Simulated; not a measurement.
# Er5Sb4, r2SCAN +U: a self-consistent calculation at fixed positions

Program: an electronic-structure code (development build), plane waves with its own PAW datasets. The cell is a known structure type with other elements put in, at an estimated volume. It was generated, and needn't be a real material.

## Input

Lengths are in Å, energies in eV and positions fractional. Keys for the starting density, mixing and convergence are left out.

```yaml
crystal:
  lattice:
    - [0.0, 0.0, 3.8083459]
    - [5.50191775, -5.50191775, 1.90417345]
    - [5.50191775, 5.50191775, -1.90417345]
  atoms:
    - { symbol: Er, position: [0.0, 0.0, 0.0], spin: 3.0 }
    - { symbol: Er, position: [0.31212, 0.05866, 0.6829], spin: 3.0 }
    - { symbol: Er, position: [0.37078, 0.3171, 0.05866], spin: 3.0 }
    - { symbol: Er, position: [0.68788, 0.94134, 0.3171], spin: 3.0 }
    - { symbol: Er, position: [0.62922, 0.6829, 0.94134], spin: 3.0 }
    - { symbol: Sb, position: [0.05161, 0.24427, 0.34749] }
    - { symbol: Sb, position: [0.29588, 0.65251, 0.24427] }
    - { symbol: Sb, position: [0.94839, 0.75573, 0.65251] }
    - { symbol: Sb, position: [0.70412, 0.34749, 0.75573] }
kpoints:
  mp_grid: { grid: [5, 3, 3], shift: [0.0, 0.5, 0.5] }
magnetization:
  spin_polarized: true
scf:
  occupations: { method: fermi_dirac, width: 0.0149 }
hamiltonian:
  pseudopotentials: { kind: paw }
  xc: r2scan
  hubbard:
    projectors: all-electron-ortho-atomic
    sites: [{ species: Er, l: f, u: 3.47, j: 0.46 }]
basis:
  ecutwfc: 500
```

## Result

- Free energy: -86502.2816 eV per cell, -9611.3646 eV per atom (its zero depends on the PAW datasets)
- Energy extrapolated to zero smearing: -86502.2799 eV per cell
- Valence electrons: 170
- k-points at the start of the run: 23
- Spin: collinear
- Total spin moment of the cell: about 17.4 μB

Electrons near each atom are the smooth valence density's integral over a sphere (radii in Å: Er 1.40, Sb 1.40). The spheres may overlap, only waves up to 11 Å⁻¹ are summed, and the values aren't ionic charges. The spin moments are the program's own, from other spheres that don't overlap.

| Atom | Electrons | Spin moment, μB |
|---|---|---|
| Er 1 | 20.06 | 3.53 |
| Er 2 | 19.96 | 3.21 |
| Er 3 | 19.96 | 3.21 |
| Er 4 | 19.96 | 3.21 |
| Er 5 | 19.96 | 3.21 |
| Sb 6 | 13.30 | -0.06 |
| Sb 7 | 13.30 | -0.06 |
| Sb 8 | 13.30 | -0.06 |
| Sb 9 | 13.30 | -0.06 |

Long-wave Fourier components of the smooth valence density, as its integral over the cell times exp(-iG·r), in electrons:

| h k l | d, Å | Re | Im |
|---|---|---|---|
| 0 0 1 | 7.781 | 26.8 | 0.00 |
| 0 1 0 | 7.781 | 26.8 | 0.00 |
| 0 1 -1 | 5.502 | -10.8 | 0.00 |
| 0 1 1 | 5.502 | -10.8 | 0.00 |
| 0 0 2 | 3.890 | -9.71 | 0.00 |
| 0 2 0 | 3.890 | -9.71 | 0.00 |
| 1 0 0 | 3.599 | -4.65 | 0.00 |
| 1 0 -1 | 3.599 | -4.64 | 0.00 |
| 1 1 0 | 3.599 | -4.64 | 0.00 |
| 1 1 -1 | 3.599 | -4.64 | 0.00 |
| 0 1 2 | 3.480 | -9.66 | 0.00 |
| 0 1 -2 | 3.480 | 5.49 | 0.00 |
| 0 2 1 | 3.480 | 5.49 | 0.00 |
| 0 2 -1 | 3.480 | -9.66 | 0.00 |

This state isn't known to be the ground state. An open f shell has many self-consistent states, and a run often ends in a higher one.
